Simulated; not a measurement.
# ErNi3, PBEsol: a self-consistent calculation at fixed positions

Program: an electronic-structure code (development build), plane waves with its own PAW datasets. The cell is a known structure type with other elements put in, at an estimated volume. It was generated, and needn't be a real material.

## Input

Lengths are in Å, energies in eV and positions fractional. Keys for the starting density, mixing and convergence are left out.

```yaml
crystal:
  lattice:
    - [3.8204, 0.0, 0.0]
    - [0.0, 3.8204, 0.0]
    - [0.0, 0.0, 3.8204]
  atoms:
    - { symbol: Er, position: [0.0, 0.0, 0.0] }
    - { symbol: Ni, position: [0.0, 0.5, 0.5] }
    - { symbol: Ni, position: [0.5, 0.0, 0.5] }
    - { symbol: Ni, position: [0.5, 0.5, 0.0] }
kpoints:
  mp_grid: { grid: [5, 5, 5], shift: [0.0, 0.0, 0.0] }
magnetization:
  spin_polarized: false
scf:
  occupations: { method: fermi_dirac }
  lower_state_search: "off"
hamiltonian:
  pseudopotentials: { kind: paw }
  xc: pbesol
basis:
  ecutwfc: 420
```

## Result

- Free energy: -29387.8023 eV per cell, -7346.9506 eV per atom (its zero depends on the PAW datasets)
- Energy extrapolated to zero smearing: -29387.4335 eV per cell
- Valence electrons: 76
- k-points at the start of the run: 10
- Spin: not polarised

Electrons near each atom are the smooth valence density's integral over a sphere (radii in Å: Er 1.40, Ni 1.38). The spheres may overlap, only waves up to 11 Å⁻¹ are summed, and the values aren't ionic charges.

| Atom | Electrons |
|---|---|
| Er 1 | 20.50 |
| Ni 2 | 17.71 |
| Ni 3 | 17.71 |
| Ni 4 | 17.71 |

Long-wave Fourier components of the smooth valence density, as its integral over the cell times exp(-iG·r), in electrons:

| h k l | d, Å | Re | Im |
|---|---|---|---|
| 0 0 1 | 3.820 | 1.64 | 0.00 |
| 0 1 0 | 3.820 | 1.64 | 0.00 |
| 1 0 0 | 3.820 | 1.64 | 0.00 |
| 0 1 1 | 2.701 | 0.61 | 0.00 |
| 0 1 -1 | 2.701 | 0.61 | 0.00 |
| 1 0 1 | 2.701 | 0.61 | 0.00 |
| 1 0 -1 | 2.701 | 0.61 | 0.00 |
| 1 1 0 | 2.701 | 0.61 | 0.00 |
| 1 -1 0 | 2.701 | 0.61 | 0.00 |
| 1 1 1 | 2.206 | 45.1 | 0.00 |
| 1 1 -1 | 2.206 | 45.1 | 0.00 |
| 1 -1 1 | 2.206 | 45.1 | 0.00 |
| 1 -1 -1 | 2.206 | 45.1 | 0.00 |
| 0 0 2 | 1.910 | 39.8 | 0.00 |

This state isn't known to be the ground state.
